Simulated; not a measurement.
# Co2ScSn, PBE: a self-consistent calculation at fixed positions

Program: an electronic-structure code (development build), plane waves with its own PAW datasets. The cell is strained, with displaced atoms. It was generated, and needn't be a real material.

## Input

Lengths are in Å, energies in eV and positions fractional. Keys for the starting density, mixing and convergence are left out.

```yaml
crystal:
  lattice:
    - [-0.004985, 3.068921, 3.099931]
    - [3.025284, 0.007491, 3.087455]
    - [3.070705, 3.101866, -0.03793]
  atoms:
    - { symbol: Co, position: [0.227186, 0.249215, 0.266996] }
    - { symbol: Co, position: [0.742131, 0.783318, 0.688244] }
    - { symbol: Sc, position: [0.549185, 0.471475, 0.467222] }
    - { symbol: Sn, position: [0.986861, 0.968592, 0.997291] }
kpoints:
  mp_grid: { grid: [5, 5, 5], shift: [0.5, 0.5, 0.0] }
magnetization:
  spin_polarized: false
scf:
  occupations: { method: fermi_dirac }
  lower_state_search: "off"
hamiltonian:
  pseudopotentials: { kind: paw }
  xc: pbe
basis:
  ecutwfc: 420
```

## Result

- Free energy: -18413.3005 eV per cell, -4603.3251 eV per atom (its zero depends on the PAW datasets)
- Energy extrapolated to zero smearing: -18413.2365 eV per cell
- Valence electrons: 59
- k-points at the start of the run: 63
- Spin: not polarised

Electrons near each atom are the smooth valence density's integral over a sphere (radii in Å: Co 1.39, Sc 1.40, Sn 1.40). The spheres may overlap, only waves up to 11 Å⁻¹ are summed, and the values aren't ionic charges.

| Atom | Electrons |
|---|---|
| Co 1 | 16.82 |
| Co 2 | 16.84 |
| Sc 3 | 9.95 |
| Sn 4 | 12.60 |

Long-wave Fourier components of the smooth valence density, as the integral over the cell of the density times exp(-iG·r), in electrons:

| h k l | d, Å | Re | Im |
|---|---|---|---|
| 0 0 1 | 3.603 | -4.50 | -2.30 |
| 1 0 0 | 3.552 | 3.65 | 3.13 |
| 1 1 1 | 3.545 | 4.19 | 2.52 |
| 0 1 0 | 3.532 | 4.89 | 0.22 |
| 1 1 0 | 3.112 | -10.9 | 1.64 |
| 1 0 1 | 3.081 | -9.62 | -5.79 |
| 0 1 1 | 3.050 | -11.2 | 3.26 |
| 0 1 -1 | 2.199 | 29.2 | -3.75 |
| 1 0 -1 | 2.196 | 29.6 | -2.76 |
| 1 1 2 | 2.182 | 28.6 | 8.34 |
| 2 1 1 | 2.181 | 29.8 | 5.82 |
| 1 2 1 | 2.161 | 29.8 | 4.51 |
| 1 -1 0 | 2.154 | 29.5 | 1.28 |
| 1 1 -1 | 1.887 | 8.11 | 1.45 |

This state isn't known to be the ground state. Spin polarisation was switched off, and a magnetic state may lie much lower.
